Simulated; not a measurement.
# Te2Ni2Lu7, a composed functional: a self-consistent calculation at fixed positions

Program: an electronic-structure code (development build), plane waves with its own PAW datasets. The cell is strained, with displaced atoms. It was generated, and needn't be a real material.

## Input

Lengths are in Å, energies in eV and positions fractional. Keys for the starting density, mixing and convergence are left out.

```yaml
crystal:
  lattice:
    - [-2.042822, 7.69863, 4.70428]
    - [3.909147, -0.033048, -0.018676]
    - [1.912203, 7.739182, -4.822696]
  atoms:
    - { symbol: Te, position: [0.343956, 0.3555, 0.664305] }
    - { symbol: Ni, position: [0.296337, 0.055654, 0.173955] }
    - { symbol: Ni, position: [0.835799, 0.070548, 0.697327] }
    - { symbol: Te, position: [0.741284, 0.231172, 0.250353] }
    - { symbol: Lu, position: [0.088709, 0.746488, 0.61486] }
    - { symbol: Lu, position: [0.371649, 0.742883, 0.912313] }
    - { symbol: Lu, position: [0.012811, 0.008055, 0.008141] }
    - { symbol: Lu, position: [0.714694, 0.580539, 0.552321] }
    - { symbol: Lu, position: [0.444369, 0.560967, 0.277258] }
    - { symbol: Lu, position: [0.693951, 0.350095, 0.937025] }
    - { symbol: Lu, position: [0.050567, 0.342571, 0.312826] }
kpoints:
  mp_grid: { grid: [3, 5, 3], shift: [0.0, 0.0, 0.5] }
magnetization:
  spin_polarized: false
scf:
  occupations: { method: methfessel_paxton, width: 0.1525 }
  lower_state_search: "off"
hamiltonian:
  pseudopotentials: { kind: paw }
  xc: { exchange: pbe, correlation: pbe }
basis:
  ecutwfc: 420
```

## Result

- Free energy: -128772.9546 eV per cell, -11706.6322 eV per atom (its zero depends on the PAW datasets)
- Energy extrapolated to zero smearing: -128772.9524 eV per cell
- Valence electrons: 243
- k-points at the start of the run: 23
- Spin: not polarised

Electrons near each atom are the smooth valence density's integral over a sphere (radii in Å: Te 1.40, Ni 1.38, Lu 1.40). The spheres may overlap, only waves up to 11 Å⁻¹ are summed, and the values aren't ionic charges.

| Atom | Electrons |
|---|---|
| Te 1 | 14.25 |
| Ni 2 | 17.54 |
| Ni 3 | 17.54 |
| Te 4 | 14.24 |
| Lu 5 | 22.76 |
| Lu 6 | 22.79 |
| Lu 7 | 22.74 |
| Lu 8 | 22.81 |
| Lu 9 | 22.82 |
| Lu 10 | 22.83 |
| Lu 11 | 22.85 |

Long-wave Fourier components of the smooth valence density, as the integral over the cell of the density times exp(-iG·r), in electrons:

| h k l | d, Å | Re | Im |
|---|---|---|---|
| 0 0 1 | 8.152 | 7.04 | -2.64 |
| 1 0 0 | 8.039 | 9.01 | -0.97 |
| 1 0 1 | 7.717 | -31.0 | -3.95 |
| 1 0 -1 | 4.754 | 4.59 | -16.3 |
| 1 0 2 | 4.554 | 6.88 | -0.72 |
| 2 0 1 | 4.496 | 0.01 | -5.34 |
| 0 0 2 | 4.076 | -10.0 | -13.5 |
| 2 0 0 | 4.020 | -10.4 | 9.94 |
| 2 0 2 | 3.859 | -6.10 | -11.1 |
| 1 -1 0 | 3.804 | 9.05 | -0.16 |
| 0 1 1 | 3.774 | 7.28 | -4.07 |
| 1 -1 -1 | 3.627 | -28.4 | 3.87 |
| 0 1 0 | 3.603 | -16.0 | -8.75 |
| 2 -1 0 | 3.296 | 9.64 | -4.33 |

This state isn't known to be the ground state. Spin polarisation was switched off, and a magnetic state may lie much lower.
